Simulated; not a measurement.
# Bi2Mg2Ba, a composed functional: a self-consistent calculation at fixed positions

Program: an electronic-structure code (development build), plane waves with its own PAW datasets. The cell is a known structure type with other elements put in, at an estimated volume, with no exact symmetry. It was generated, and needn't be a real material.

## Input

Lengths are in Å, energies in eV and positions fractional. Keys for the starting density, mixing and convergence are left out.

```yaml
crystal:
  lattice:
    - [2.38806162, 4.17193833, -0.07427054]
    - [-2.46375152, 4.21563835, -0.02053409]
    - [-0.09088805, -0.09257762, 8.24051037]
  atoms:
    - { symbol: Bi, position: [0.329155, 0.387052, 0.264767] }
    - { symbol: Bi, position: [0.664506, 0.707867, 0.752405] }
    - { symbol: Mg, position: [0.381685, 0.292303, 0.636289] }
    - { symbol: Mg, position: [0.595906, 0.675661, 0.391522] }
    - { symbol: Ba, position: [0.965113, 0.051194, 0.010415] }
kpoints:
  mp_grid: { grid: [4, 4, 3], shift: [0.0, 0.0, 0.5] }
magnetization:
  spin_polarized: false
scf:
  occupations: { method: fermi_dirac }
  lower_state_search: "off"
hamiltonian:
  pseudopotentials: { kind: paw }
  xc: { exchange: rpw86, correlation: lyp }
basis:
  ecutwfc: 420
```

## Result

- Free energy: -34804.6275 eV per cell, -6960.9255 eV per atom (its zero depends on the PAW datasets)
- Energy extrapolated to zero smearing: -34804.6252 eV per cell
- Valence electrons: 60
- k-points at the start of the run: 26
- Spin: not polarised

Electrons near each atom are the smooth valence density's integral over a sphere (radii in Å: Bi 1.40, Mg 1.40, Ba 1.40). The spheres may overlap, only waves up to 11 Å⁻¹ are summed, and the values aren't ionic charges.

| Atom | Electrons |
|---|---|
| Bi 1 | 13.11 |
| Bi 2 | 13.10 |
| Mg 3 | 8.91 |
| Mg 4 | 8.96 |
| Ba 5 | 7.37 |

Long-wave Fourier components of the smooth valence density, as the integral over the cell of the density times exp(-iG·r), in electrons:

| h k l | d, Å | Re | Im |
|---|---|---|---|
| 0 0 1 | 8.237 | -6.09 | 0.67 |
| 0 1 0 | 4.232 | -11.5 | 1.08 |
| 1 1 0 | 4.192 | -9.03 | 1.42 |
| 1 0 0 | 4.165 | -17.8 | 0.09 |
| 0 0 2 | 4.119 | -15.1 | 1.48 |
| 0 1 1 | 3.777 | 3.22 | 3.98 |
| 1 1 -1 | 3.771 | 1.36 | 7.09 |
| 1 0 -1 | 3.764 | 24.1 | 2.96 |
| 0 1 -1 | 3.752 | 15.3 | -6.50 |
| 1 1 1 | 3.702 | 14.4 | -7.12 |
| 1 0 1 | 3.672 | 3.53 | 1.01 |
| 1 0 -2 | 2.975 | 18.0 | 4.04 |
| 1 1 -2 | 2.972 | -1.10 | -5.98 |
| 0 1 2 | 2.964 | -1.70 | -4.19 |

This state isn't known to be the ground state.
